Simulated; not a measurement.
# Si2Lu2Au2, r2SCAN: a self-consistent calculation at fixed positions

Program: an electronic-structure code (development build), plane waves with its own PAW datasets. The cell is a known structure type with other elements put in, at an estimated volume. It was generated, and needn't be a real material.

## Input

Lengths are in Å, energies in eV and positions fractional. Keys for the starting density, mixing and convergence are left out.

```yaml
crystal:
  lattice:
    - [4.320314, 0.0, 0.0]
    - [-2.160157, 3.741506, 0.0]
    - [0.0, 0.0, 7.020868]
  atoms:
    - { symbol: Si, position: [0.3333, 0.6667, 0.2886] }
    - { symbol: Si, position: [0.6666, 0.3333, 0.7886] }
    - { symbol: Lu, position: [0.0, 0.0, 0.9941] }
    - { symbol: Lu, position: [0.0, 0.0, 0.4941] }
    - { symbol: Au, position: [0.3333, 0.6667, 0.7] }
    - { symbol: Au, position: [0.6666, 0.3333, 0.2] }
kpoints:
  mp_grid: { grid: [5, 5, 3], shift: [0.0, 0.0, 0.5] }
magnetization:
  spin_polarized: false
scf:
  occupations: { method: fermi_dirac }
  lower_state_search: "off"
hamiltonian:
  pseudopotentials: { kind: paw }
  xc: r2scan
basis:
  ecutwfc: 500
```

## Result

- Free energy: -57097.4988 eV per cell, -9516.2498 eV per atom (its zero depends on the PAW datasets)
- Energy extrapolated to zero smearing: -57097.4826 eV per cell
- Valence electrons: 96
- k-points at the start of the run: 24
- Spin: not polarised

Electrons near each atom are the smooth valence density's integral over a sphere (radii in Å: Si 1.40, Lu 1.40, Au 1.40). The spheres may overlap, only waves up to 11 Å⁻¹ are summed, and the values aren't ionic charges.

| Atom | Electrons |
|---|---|
| Si 1 | 3.47 |
| Si 2 | 3.47 |
| Lu 3 | 22.92 |
| Lu 4 | 22.92 |
| Au 5 | 18.12 |
| Au 6 | 18.12 |

Long-wave Fourier components of the smooth valence density, as the integral over the cell of the density times exp(-iG·r), in electrons:

| h k l | d, Å | Re | Im |
|---|---|---|---|
| 0 1 0 | 3.741 | 22.8 | 0.00 |
| 1 0 0 | 3.741 | 22.8 | -0.01 |
| 1 -1 0 | 3.741 | 22.8 | -0.01 |
| 0 0 2 | 3.510 | 13.0 | -11.3 |
| 0 1 1 | 3.302 | -18.6 | -7.42 |
| 0 1 -1 | 3.302 | 18.6 | -7.42 |
| 1 0 1 | 3.302 | 18.6 | 7.43 |
| 1 0 -1 | 3.302 | -18.6 | 7.42 |
| 1 -1 1 | 3.302 | -18.6 | -7.43 |
| 1 -1 -1 | 3.302 | 18.6 | -7.42 |
| 0 1 2 | 2.560 | 39.4 | 7.81 |
| 0 1 -2 | 2.560 | 39.4 | -7.81 |
| 1 0 2 | 2.560 | 39.4 | 7.82 |
| 1 0 -2 | 2.560 | 39.4 | -7.81 |

This state isn't known to be the ground state.
